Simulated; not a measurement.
# Rh6Tl2B4, PBE: a self-consistent calculation at fixed positions

Program: an electronic-structure code (development build), plane waves with its own PAW datasets. The cell is a known structure type with other elements put in, then strained and with its atoms displaced. It was generated, and needn't be a real material.

## Input

Lengths are in Å, energies in eV and positions fractional. Keys for the starting density, mixing and convergence are left out.

```yaml
crystal:
  lattice:
    - [0.001445, 3.254136, -0.006353]
    - [5.379221, -1.624693, -0.006122]
    - [1.853215, 0.018997, -9.269161]
  atoms:
    - { symbol: Rh, position: [0.21431, 0.441412, 0.738733] }
    - { symbol: Rh, position: [0.834412, 0.540815, 0.251488] }
    - { symbol: Rh, position: [0.525516, 0.973907, 0.711466] }
    - { symbol: Rh, position: [0.50095, 0.000304, 0.293223] }
    - { symbol: Rh, position: [0.656278, 0.253455, 0.992628] }
    - { symbol: Rh, position: [0.352415, 0.696824, 0.997052] }
    - { symbol: Tl, position: [0.18965, 0.245567, 0.481116] }
    - { symbol: Tl, position: [0.860142, 0.710998, 0.534904] }
    - { symbol: B, position: [0.16807, 0.308377, 0.177553] }
    - { symbol: B, position: [0.824478, 0.67618, 0.815218] }
    - { symbol: B, position: [0.022918, 0.03238, 0.906531] }
    - { symbol: B, position: [0.018353, 0.970128, 0.111836] }
kpoints:
  mp_grid: { grid: [6, 4, 2], shift: [0.5, 0.5, 0.5] }
magnetization:
  spin_polarized: false
scf:
  occupations: { method: fermi_dirac }
  lower_state_search: "off"
hamiltonian:
  pseudopotentials: { kind: paw }
  xc: pbe
basis:
  ecutwfc: 420
```

## Result

- Free energy: -61928.8353 eV per cell, -5160.7363 eV per atom (its zero depends on the PAW datasets)
- Energy extrapolated to zero smearing: -61928.7175 eV per cell
- Valence electrons: 140
- k-points at the start of the run: 24
- Spin: not polarised

Electrons near each atom are the smooth valence density's integral over a sphere (radii in Å: Rh 1.40, Tl 1.40, B 1.15). The spheres may overlap, only waves up to 11 Å⁻¹ are summed, and the values aren't ionic charges.

| Atom | Electrons |
|---|---|
| Rh 1 | 16.36 |
| Rh 2 | 16.27 |
| Rh 3 | 16.28 |
| Rh 4 | 16.22 |
| Rh 5 | 16.37 |
| Rh 6 | 16.25 |
| Tl 7 | 11.47 |
| Tl 8 | 11.51 |
| B 9 | 2.74 |
| B 10 | 2.73 |
| B 11 | 2.73 |
| B 12 | 2.74 |

Long-wave Fourier components of the smooth valence density, as its integral over the cell times exp(-iG·r), in electrons:

| h k l | d, Å | Re | Im |
|---|---|---|---|
| 0 0 1 | 9.266 | 5.74 | 2.11 |
| 0 1 0 | 5.274 | -3.44 | -0.41 |
| 0 1 1 | 5.031 | -5.89 | -1.33 |
| 0 0 2 | 4.633 | -7.53 | -1.30 |
| 0 1 -1 | 4.237 | -6.60 | -0.11 |
| 0 1 2 | 3.882 | 2.68 | 0.63 |
| 0 1 -2 | 3.183 | -6.14 | -4.24 |
| 1 0 0 | 3.110 | -15.4 | -0.54 |
| 1 -1 0 | 3.109 | -22.8 | 3.04 |
| 0 0 3 | 3.089 | 23.8 | 3.56 |
| 1 0 1 | 3.005 | 2.38 | -1.49 |
| 1 -1 -1 | 2.998 | 3.82 | -0.28 |
| 0 1 3 | 2.930 | 0.43 | -1.09 |
| 1 -1 1 | 2.901 | -37.2 | 8.28 |

This state isn't known to be the ground state.
